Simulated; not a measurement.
# SbIrTb, PBE: a self-consistent calculation at fixed positions

Program: an electronic-structure code (development build), plane waves with its own PAW datasets. The cell is a known structure type with other elements put in, then strained and with its atoms displaced. It was generated, and needn't be a real material.

## Input

Lengths are in Å, energies in eV and positions fractional. Keys for the starting density, mixing and convergence are left out.

```yaml
crystal:
  lattice:
    - [0.004357, 3.197008, 3.19869]
    - [3.191961, 0.027254, 3.175793]
    - [3.20981, 3.191961, 0.009405]
  atoms:
    - { symbol: Sb, position: [0.997597, 0.002823, 0.985959] }
    - { symbol: Ir, position: [0.242519, 0.268941, 0.25036], spin: 1.0 }
    - { symbol: Tb, position: [0.508512, 0.498335, 0.499815], spin: -6.0 }
kpoints:
  mp_grid: { grid: [5, 5, 5], shift: [0.5, 0.5, 0.5] }
magnetization:
  spin_polarized: true
scf:
  occupations: { method: fermi_dirac }
hamiltonian:
  pseudopotentials: { kind: paw }
  xc: pbe
basis:
  ecutwfc: 420
```

## Result

- Free energy: -28365.6672 eV per cell, -9455.2224 eV per atom (its zero depends on the PAW datasets)
- Energy extrapolated to zero smearing: -28365.5581 eV per cell
- Valence electrons: 51
- k-points at the start of the run: 63
- Spin: collinear
- Total spin moment of the cell: about -6.3 μB

Electrons near each atom are the smooth valence density's integral over a sphere (radii in Å: Sb 1.40, Ir 1.40, Tb 1.40). The spheres may overlap, only waves up to 11 Å⁻¹ are summed, and the values aren't ionic charges. The spin moments are the program's own, from other spheres that don't overlap.

| Atom | Electrons | Spin moment, μB |
|---|---|---|
| Sb 1 | 13.32 | -0.01 |
| Ir 2 | 16.25 | -0.11 |
| Tb 3 | 17.03 | -6.03 |

Long-wave Fourier components of the smooth valence density, as its integral over the cell times exp(-iG·r), in electrons:

| h k l | d, Å | Re | Im |
|---|---|---|---|
| 1 1 1 | 3.696 | -2.10 | 13.3 |
| 1 0 0 | 3.689 | -2.38 | -11.0 |
| 0 0 1 | 3.682 | -3.03 | -11.0 |
| 0 1 0 | 3.654 | -4.37 | -12.1 |
| 0 1 1 | 3.199 | 10.9 | 2.09 |
| 1 1 0 | 3.182 | 10.8 | 0.22 |
| 1 0 1 | 3.181 | 10.7 | -0.14 |
| 1 1 2 | 2.263 | 22.4 | 0.27 |
| 2 1 1 | 2.261 | 22.4 | -0.35 |
| 1 0 -1 | 2.261 | 22.4 | -0.62 |
| 1 2 1 | 2.251 | 22.2 | -1.16 |
| 1 -1 0 | 2.248 | 22.2 | 0.81 |
| 0 1 -1 | 2.238 | 22.1 | -1.42 |
| 0 1 2 | 1.931 | -0.99 | 5.95 |

This state isn't known to be the ground state. An open f shell has many self-consistent states, and a run often ends in a higher one.
